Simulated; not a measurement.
# O6Ho2H6, PBE: a self-consistent calculation at fixed positions

Program: an electronic-structure code (development build), plane waves with its own PAW datasets. The cell is strained, with displaced atoms. It was generated, and needn't be a real material.

## Input

Lengths are in Å, energies in eV and positions fractional. Keys for the starting density, mixing and convergence are left out.

```yaml
crystal:
  lattice:
    - [5.978184, -0.010465, -0.045739]
    - [-2.998155, 5.354321, -0.107036]
    - [-0.025935, -0.085055, 3.468583]
  atoms:
    - { symbol: O, position: [0.395062, 0.310173, 0.248219] }
    - { symbol: O, position: [0.083538, 0.397215, 0.748561] }
    - { symbol: O, position: [0.687114, 0.081542, 0.2503] }
    - { symbol: O, position: [0.603502, 0.688284, 0.751412] }
    - { symbol: O, position: [0.916047, 0.605142, 0.246232] }
    - { symbol: O, position: [0.312145, 0.91483, 0.751346] }
    - { symbol: Ho, position: [0.335769, 0.668506, 0.252736] }
    - { symbol: Ho, position: [0.66481, 0.334541, 0.749507] }
    - { symbol: H, position: [0.276678, 0.135915, 0.253316] }
    - { symbol: H, position: [0.145006, 0.279608, 0.754802] }
    - { symbol: H, position: [0.863586, 0.137934, 0.247731] }
    - { symbol: H, position: [0.723097, 0.863212, 0.751448] }
    - { symbol: H, position: [0.854913, 0.720189, 0.248211] }
    - { symbol: H, position: [0.137095, 0.859253, 0.746934] }
kpoints:
  mp_grid: { grid: [4, 4, 5], shift: [0.0, 0.0, 0.5] }
magnetization:
  spin_polarized: false
scf:
  occupations: { method: fermi_dirac }
  lower_state_search: "off"
hamiltonian:
  pseudopotentials: { kind: paw }
  xc: pbe
basis:
  ecutwfc: 420
```

## Result

- Free energy: -26142.3188 eV per cell, -1867.3085 eV per atom (its zero depends on the PAW datasets)
- Energy extrapolated to zero smearing: -26141.6088 eV per cell
- Valence electrons: 84
- k-points at the start of the run: 42
- Spin: not polarised

Electrons near each atom are the smooth valence density's integral over a sphere (radii in Å: O 0.95, Ho 1.40, H 0.66). The spheres may overlap, only waves up to 11 Å⁻¹ are summed, and the values aren't ionic charges.

| Atom | Electrons |
|---|---|
| O 1 | 5.91 |
| O 2 | 5.90 |
| O 3 | 5.92 |
| O 4 | 5.91 |
| O 5 | 5.92 |
| O 6 | 5.93 |
| Ho 7 | 19.04 |
| Ho 8 | 19.03 |
| H 9 | 1.11 |
| H 10 | 1.09 |
| H 11 | 1.15 |
| H 12 | 1.10 |
| H 13 | 1.14 |
| H 14 | 1.18 |

Long-wave Fourier components of the smooth valence density, as its integral over the cell times exp(-iG·r), in electrons:

| h k l | d, Å | Re | Im |
|---|---|---|---|
| 0 1 0 | 5.344 | -19.4 | 0.34 |
| 1 -1 0 | 5.226 | -19.1 | -0.09 |
| 1 0 0 | 5.208 | -19.9 | -0.01 |
| 0 0 1 | 3.465 | -0.08 | 0.00 |
| 1 -2 0 | 3.066 | 16.5 | 0.63 |
| 1 1 0 | 3.055 | 16.2 | -0.26 |
| 2 -1 0 | 2.989 | 16.0 | 0.16 |
| 0 1 -1 | 2.974 | -15.2 | 0.29 |
| 1 0 -1 | 2.936 | 15.1 | 0.17 |
| 1 -1 1 | 2.902 | 15.3 | -0.25 |
| 1 -1 -1 | 2.874 | -14.9 | -0.34 |
| 0 1 1 | 2.845 | 14.9 | -0.42 |
| 1 0 1 | 2.837 | -14.5 | 0.23 |
| 0 2 0 | 2.672 | -13.5 | 0.24 |

This state isn't known to be the ground state.
